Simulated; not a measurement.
# Sn2S2Ni3, PBE +U with spin-orbit coupling: a self-consistent calculation at fixed positions

Program: an electronic-structure code (development build), plane waves with its own PAW datasets. The cell matches entry 1539799 of the Crystallography Open Database, at 1.012 times its volume per atom.

## Input

Lengths are in Å, energies in eV and positions fractional. Keys for the starting density, mixing and convergence are left out.

```yaml
crystal:
  lattice:
    - [2.743237, 1.583808, 4.416762]
    - [-2.743237, 1.583808, 4.416762]
    - [0.0, -3.167615, 4.416762]
  atoms:
    - { symbol: Sn, position: [0.5, 0.5, 0.5] }
    - { symbol: S, position: [0.2178, 0.2178, 0.2178] }
    - { symbol: S, position: [0.7822, 0.7822, 0.7822] }
    - { symbol: Ni, position: [0.5, 0.5, 0.0], spin: 2, spin_axis: [0.0, -0.58279, 0.81262] }
    - { symbol: Ni, position: [0.0, 0.5, 0.5], spin: 2, spin_axis: [0.0, -0.58279, 0.81262] }
    - { symbol: Ni, position: [0.5, 0.0, 0.5], spin: 2, spin_axis: [0.0, -0.58279, 0.81262] }
    - { symbol: Sn, position: [0.0, 0.0, 0.0] }
kpoints:
  mp_grid: { grid: [4, 4, 4], shift: [0.0, 0.0, 0.0] }
magnetization:
  noncollinear: true
  spin_orbit: true
scf:
  occupations: { method: fermi_dirac }
hamiltonian:
  pseudopotentials: { kind: paw_fr }
  xc: pbe
  hubbard:
    projectors: all-electron-ortho-atomic
    sites: [{ species: Ni, l: d, u_eff: 4.46 }]
basis:
  ecutwfc: 420
```

## Result

- Free energy: -31373.7505 eV per cell, -4481.9644 eV per atom (its zero depends on the PAW datasets)
- Energy extrapolated to zero smearing: -31373.7014 eV per cell
- Valence electrons: 94
- k-points at the start of the run: 24
- Spin: spinor wavefunctions
- Total spin moment of the cell: about (0.0, 0.0, 0.5) μB

Electrons near each atom are the smooth valence density's integral over a sphere (radii in Å: Sn 1.40, S 1.32, Ni 1.38). The spheres may overlap, only waves up to 11 Å⁻¹ are summed, and the values aren't ionic charges. The spin moments are the program's own, under a smooth weight round each atom that overlaps its neighbours', so an atom can show some of a neighbour's spin and they needn't add up to the total.

| Atom | Electrons | Spin moment (x, y, z), μB |
|---|---|---|
| Sn 1 | 12.18 | 0.00, 0.00, 0.01 |
| S 2 | 5.48 | 0.00, 0.00, 0.02 |
| S 3 | 5.48 | 0.00, 0.00, 0.02 |
| Ni 4 | 18.05 | 0.00, -0.07, 0.14 |
| Ni 5 | 18.05 | 0.06, 0.03, 0.15 |
| Ni 6 | 18.05 | -0.06, 0.03, 0.15 |
| Sn 7 | 12.19 | 0.00, 0.00, 0.00 |

Eigenvalues of the Hubbard occupation matrices (spin and orbital together):

- Ni 4 3d: 0.67 0.80 0.90 0.91 0.94 0.95 0.95 0.96 0.96 0.97
- Ni 5 3d: 0.67 0.80 0.90 0.91 0.94 0.95 0.95 0.96 0.96 0.97
- Ni 6 3d: 0.67 0.80 0.90 0.91 0.94 0.95 0.95 0.96 0.96 0.97

Long-wave Fourier components of the smooth valence density, as its integral over the cell times exp(-iG·r), in electrons:

| h k l | d, Å | Re | Im |
|---|---|---|---|
| 0 1 0 | 4.473 | -14.1 | 0.00 |
| 1 0 0 | 4.473 | -14.1 | 0.00 |
| 0 0 1 | 4.473 | -14.1 | 0.00 |
| 1 1 1 | 4.417 | 42.5 | 0.00 |
| 0 1 1 | 3.861 | -2.28 | 0.00 |
| 1 0 1 | 3.861 | -2.28 | 0.00 |
| 1 1 0 | 3.861 | -2.28 | 0.00 |
| 1 -1 0 | 2.743 | 6.20 | 0.00 |
| 0 1 -1 | 2.743 | 6.20 | 0.00 |
| 1 0 -1 | 2.743 | 6.20 | 0.00 |
| 1 2 1 | 2.717 | 4.74 | 0.00 |
| 2 1 1 | 2.717 | 4.74 | 0.00 |
| 1 1 2 | 2.717 | 4.74 | 0.00 |
| 1 -1 1 | 2.338 | 36.1 | 0.00 |

This state isn't known to be the ground state.
